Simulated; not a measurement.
# Ti2As2Te2, a composed functional: a self-consistent calculation at fixed positions

Program: an electronic-structure code (development build), plane waves with its own PAW datasets. The cell is strained, with displaced atoms. It was generated, and needn't be a real material.

## Input

Lengths are in Å, energies in eV and positions fractional. Keys for the starting density, mixing and convergence are left out.

```yaml
crystal:
  lattice:
    - [-0.058799, 5.19944, 0.007587]
    - [3.474513, -0.040024, 0.031113]
    - [1.652154, 2.570462, -6.135923]
  atoms:
    - { symbol: Ti, position: [0.123198, 0.631917, 0.759158] }
    - { symbol: Ti, position: [0.879266, 0.36923, 0.226055] }
    - { symbol: As, position: [0.228703, 0.976872, 0.007843] }
    - { symbol: As, position: [0.765164, 0.045472, 0.988891] }
    - { symbol: Te, position: [0.313974, 0.339219, 0.399769] }
    - { symbol: Te, position: [0.69506, 0.700804, 0.600149] }
kpoints:
  mp_grid: { grid: [4, 5, 3], shift: [0.0, 0.0, 0.5] }
magnetization:
  spin_polarized: false
scf:
  occupations: { method: fermi_dirac }
  lower_state_search: "off"
hamiltonian:
  pseudopotentials: { kind: paw }
  xc: { exchange: rpbe, correlation: lda }
basis:
  ecutwfc: 420
```

## Result

- Free energy: -28949.1000 eV per cell, -4824.8500 eV per atom (its zero depends on the PAW datasets)
- Energy extrapolated to zero smearing: -28949.0696 eV per cell
- Valence electrons: 86
- k-points at the start of the run: 31
- Spin: not polarised

Electrons near each atom are the smooth valence density's integral over a sphere (radii in Å: Ti 1.40, As 1.40, Te 1.40). The spheres may overlap, only waves up to 11 Å⁻¹ are summed, and the values aren't ionic charges.

| Atom | Electrons |
|---|---|
| Ti 1 | 11.22 |
| Ti 2 | 11.24 |
| As 3 | 14.42 |
| As 4 | 14.43 |
| Te 5 | 14.32 |
| Te 6 | 14.31 |

Long-wave Fourier components of the smooth valence density, as its integral over the cell times exp(-iG·r), in electrons:

| h k l | d, Å | Re | Im |
|---|---|---|---|
| 0 0 1 | 6.154 | 6.68 | 0.37 |
| 1 0 0 | 4.795 | 7.59 | 0.20 |
| 1 0 1 | 4.783 | 9.75 | 0.80 |
| 0 1 0 | 3.359 | 1.60 | -0.37 |
| 0 1 1 | 3.327 | 4.54 | -1.34 |
| 1 0 -1 | 3.226 | 11.0 | 0.07 |
| 1 0 2 | 3.216 | 6.75 | -1.18 |
| 0 0 2 | 3.077 | 11.7 | -0.95 |
| 1 -1 0 | 2.919 | 1.92 | 1.68 |
| 1 1 1 | 2.858 | 8.82 | -3.45 |
| 0 1 -1 | 2.675 | 41.3 | -3.75 |
| 1 -1 1 | 2.651 | -16.5 | -1.58 |
| 0 1 2 | 2.628 | 36.9 | -1.83 |
| 1 -1 -1 | 2.624 | -16.8 | -1.29 |

This state isn't known to be the ground state.
